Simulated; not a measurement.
# Eu2S6Cl2, r2SCAN: a self-consistent calculation at fixed positions

Program: an electronic-structure code (development build), plane waves with its own PAW datasets. The cell is a known structure type with other elements put in, then strained and with its atoms displaced. It was generated, and needn't be a real material.

## Input

Lengths are in Å, energies in eV and positions fractional. Keys for the starting density, mixing and convergence are left out.

```yaml
crystal:
  lattice:
    - [3.895658, -0.109302, -0.081596]
    - [2.123768, -6.514026, -0.087766]
    - [0.197845, -0.07075, -9.554403]
  atoms:
    - { symbol: Eu, position: [0.992687, 0.995003, 0.997175] }
    - { symbol: Eu, position: [0.01565, 0.007926, 0.487288] }
    - { symbol: S, position: [0.365027, 0.286455, 0.936264] }
    - { symbol: S, position: [0.641074, 0.717872, 0.444067] }
    - { symbol: S, position: [0.62148, 0.723423, 0.054029] }
    - { symbol: S, position: [0.340323, 0.287126, 0.560224] }
    - { symbol: S, position: [0.072037, 0.83351, 0.750195] }
    - { symbol: S, position: [0.895485, 0.152631, 0.249202] }
    - { symbol: Cl, position: [0.69874, 0.514337, 0.744497] }
    - { symbol: Cl, position: [0.264572, 0.486737, 0.250816] }
kpoints:
  mp_grid: { grid: [5, 3, 2], shift: [0.0, 0.5, 0.5] }
magnetization:
  spin_polarized: false
scf:
  occupations: { method: fermi_dirac }
  lower_state_search: standard
hamiltonian:
  pseudopotentials: { kind: paw }
  xc: r2scan
basis:
  ecutwfc: 500
```

## Result

- Free energy: -25150.0467 eV per cell, -2515.0047 eV per atom (its zero depends on the PAW datasets)
- Energy extrapolated to zero smearing: -25149.8120 eV per cell
- Valence electrons: 84
- k-points at the start of the run: 15
- Spin: not polarised

Electrons near each atom are the smooth valence density's integral over a sphere (radii in Å: Eu 1.40, S 1.32, Cl 1.28). The spheres may overlap, only waves up to 11 Å⁻¹ are summed, and the values aren't ionic charges.

| Atom | Electrons |
|---|---|
| Eu 1 | 14.81 |
| Eu 2 | 14.82 |
| S 3 | 5.05 |
| S 4 | 5.08 |
| S 5 | 5.11 |
| S 6 | 5.06 |
| S 7 | 5.11 |
| S 8 | 5.22 |
| Cl 9 | 5.94 |
| Cl 10 | 5.95 |

Long-wave Fourier components of the smooth valence density, as its integral over the cell times exp(-iG·r), in electrons:

| h k l | d, Å | Re | Im |
|---|---|---|---|
| 0 0 1 | 9.548 | -0.20 | -0.56 |
| 0 1 0 | 6.452 | 18.3 | 0.10 |
| 0 1 1 | 5.378 | -1.85 | -0.23 |
| 0 1 -1 | 5.314 | 2.76 | 2.56 |
| 0 0 2 | 4.774 | 19.5 | 2.42 |
| 0 1 2 | 3.861 | 26.0 | 2.52 |
| 0 1 -2 | 3.814 | 25.5 | -2.29 |
| 1 1 0 | 3.781 | 21.2 | -0.03 |
| 1 0 0 | 3.668 | 17.5 | -0.64 |
| 1 1 1 | 3.569 | 2.32 | 2.24 |
| 1 0 1 | 3.465 | -1.75 | 0.27 |
| 1 1 -1 | 3.464 | -1.01 | 3.06 |
| 1 0 -1 | 3.385 | 0.78 | 2.73 |
| 0 2 0 | 3.226 | 14.8 | -0.14 |

This state isn't known to be the ground state.
